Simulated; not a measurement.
# LaF11Zr2Pd, revPBE: a self-consistent calculation at fixed positions

Program: an electronic-structure code (development build), plane waves with its own PAW datasets. The cell is a known structure type with other elements put in, at an estimated volume. It was generated, and needn't be a real material.

## Input

Lengths are in Å, energies in eV and positions fractional. Keys for the starting density, mixing and convergence are left out.

```yaml
crystal:
  lattice:
    - [5.932043, -2.041395, 5.106855]
    - [-0.825022, 5.885264, 0.0]
    - [-2.248887, -2.041395, 5.106855]
  atoms:
    - { symbol: La, position: [0.0, 0.0, 0.0] }
    - { symbol: F, position: [0.3479, 0.7396, 0.2608] }
    - { symbol: F, position: [0.6521, 0.2604, 0.7392] }
    - { symbol: F, position: [0.5, 0.5, 0.5] }
    - { symbol: F, position: [0.6985, 0.2033, 0.2204] }
    - { symbol: F, position: [0.3015, 0.7967, 0.7796] }
    - { symbol: Zr, position: [0.2313, 0.4993, 0.5007] }
    - { symbol: Zr, position: [0.7687, 0.5007, 0.4993] }
    - { symbol: Pd, position: [0.5, 0.0, 0.0] }
    - { symbol: F, position: [0.9998, 0.3344, 0.3351] }
    - { symbol: F, position: [0.0002, 0.6656, 0.6649] }
    - { symbol: F, position: [0.3011, 0.2207, 0.2026] }
    - { symbol: F, position: [0.6989, 0.7793, 0.7974] }
    - { symbol: F, position: [0.1098, 0.2662, 0.7336] }
    - { symbol: F, position: [0.8902, 0.7338, 0.2664] }
kpoints:
  mp_grid: { grid: [3, 4, 4], shift: [0.0, 0.0, 0.0] }
magnetization:
  spin_polarized: false
scf:
  occupations: { method: fermi_dirac }
  lower_state_search: "off"
hamiltonian:
  pseudopotentials: { kind: paw }
  xc: revpbe
basis:
  ecutwfc: 420
```

## Result

- Free energy: -30537.8555 eV per cell, -2035.8570 eV per atom (its zero depends on the PAW datasets)
- Energy extrapolated to zero smearing: -30537.6806 eV per cell
- Valence electrons: 130
- k-points at the start of the run: 26
- Spin: not polarised

Electrons near each atom are the smooth valence density's integral over a sphere (radii in Å: La 1.40, F 0.96, Zr 1.40, Pd 1.40). The spheres may overlap, only waves up to 11 Å⁻¹ are summed, and the values aren't ionic charges.

| Atom | Electrons |
|---|---|
| La 1 | 8.18 |
| F 2 | 6.71 |
| F 3 | 6.71 |
| F 4 | 6.74 |
| F 5 | 6.72 |
| F 6 | 6.72 |
| Zr 7 | 10.21 |
| Zr 8 | 10.21 |
| Pd 9 | 17.16 |
| F 10 | 6.78 |
| F 11 | 6.78 |
| F 12 | 6.72 |
| F 13 | 6.72 |
| F 14 | 6.78 |
| F 15 | 6.78 |

Long-wave Fourier components of the smooth valence density, as its integral over the cell times exp(-iG·r), in electrons:

| h k l | d, Å | Re | Im |
|---|---|---|---|
| 1 0 0 | 7.271 | -4.96 | 0.00 |
| 0 1 0 | 5.465 | -4.12 | 0.00 |
| 0 0 1 | 5.464 | -4.14 | 0.00 |
| 1 -1 0 | 5.107 | -14.8 | 0.00 |
| 1 0 1 | 5.107 | -14.8 | 0.00 |
| 1 -1 1 | 4.702 | -7.85 | 0.00 |
| 0 1 -1 | 4.286 | 55.4 | 0.00 |
| 1 1 0 | 3.879 | -10.1 | 0.00 |
| 1 0 -1 | 3.878 | -10.2 | 0.00 |
| 2 -1 1 | 3.680 | 0.12 | 0.00 |
| 2 0 0 | 3.635 | 2.01 | 0.00 |
| 0 1 1 | 3.546 | 34.7 | 0.00 |
| 2 -1 0 | 3.513 | 37.6 | 0.00 |
| 2 0 1 | 3.513 | 37.4 | 0.00 |

This state isn't known to be the ground state.
